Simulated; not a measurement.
# Se2LiTi, HSE06: a self-consistent calculation at fixed positions

Program: an electronic-structure code (development build), plane waves with its own PAW datasets. The cell is a known structure type with other elements put in, at an estimated volume. It was generated, and needn't be a real material.

## Input

Lengths are in Å, energies in eV and positions fractional. Keys for the starting density, mixing and convergence are left out.

```yaml
crystal:
  lattice:
    - [3.519441, 0.0, 0.0]
    - [-1.759721, 3.04793, 0.0]
    - [0.0, 0.0, 6.390759]
  atoms:
    - { symbol: Se, position: [0.3333, 0.6667, 0.235] }
    - { symbol: Se, position: [0.6667, 0.3333, 0.765] }
    - { symbol: Li, position: [0.0, 0.0, 0.5] }
    - { symbol: Ti, position: [0.0, 0.0, 0.0] }
kpoints:
  mp_grid: { grid: [4, 4, 2], shift: [0, 0, 0] }
magnetization:
  spin_polarized: false
scf:
  occupations: { method: fermi_dirac }
hamiltonian:
  pseudopotentials: { kind: paw }
  xc: hse06
basis:
  ecutwfc: 420
```

## Result

The hybrid ran on the mesh above. Its free energy and density were then corrected to a 6×6×3 mesh, by adding the change that a PBE run showed between the two meshes.

- Free energy: -13650.0574 eV per cell, -3412.5143 eV per atom (its zero depends on the PAW datasets)
- Valence electrons: 47
- k-points at the start of the run: 14
- Spin: not polarised

Electrons near each atom are the smooth valence density's integral over a sphere (radii in Å: Se 1.40, Li 1.40, Ti 1.40). The spheres may overlap, only waves up to 11 Å⁻¹ are summed, and the values aren't ionic charges.

| Atom | Electrons |
|---|---|
| Se 1 | 15.28 |
| Se 2 | 15.28 |
| Li 3 | 2.82 |
| Ti 4 | 11.06 |

Long-wave Fourier components of the smooth valence density, as the integral over the cell of the density times exp(-iG·r), in electrons:

| h k l | d, Å | Re | Im |
|---|---|---|---|
| 0 0 1 | 6.391 | 10.6 | 0.00 |
| 0 0 2 | 3.195 | -12.9 | 0.00 |
| 0 1 0 | 3.048 | -1.84 | 0.00 |
| 1 0 0 | 3.048 | -1.84 | 0.00 |
| 1 -1 0 | 3.048 | -1.85 | 0.00 |
| 0 1 1 | 2.751 | 21.7 | 0.00 |
| 0 1 -1 | 2.751 | -13.7 | 0.00 |
| 1 0 1 | 2.751 | -13.7 | 0.00 |
| 1 0 -1 | 2.751 | 21.7 | 0.00 |
| 1 -1 1 | 2.751 | 21.7 | 0.00 |
| 1 -1 -1 | 2.751 | -13.7 | 0.00 |
| 0 1 2 | 2.205 | 18.0 | 0.00 |
| 0 1 -2 | 2.205 | 12.5 | 0.00 |
| 1 0 2 | 2.205 | 12.5 | 0.00 |

This state isn't known to be the ground state.
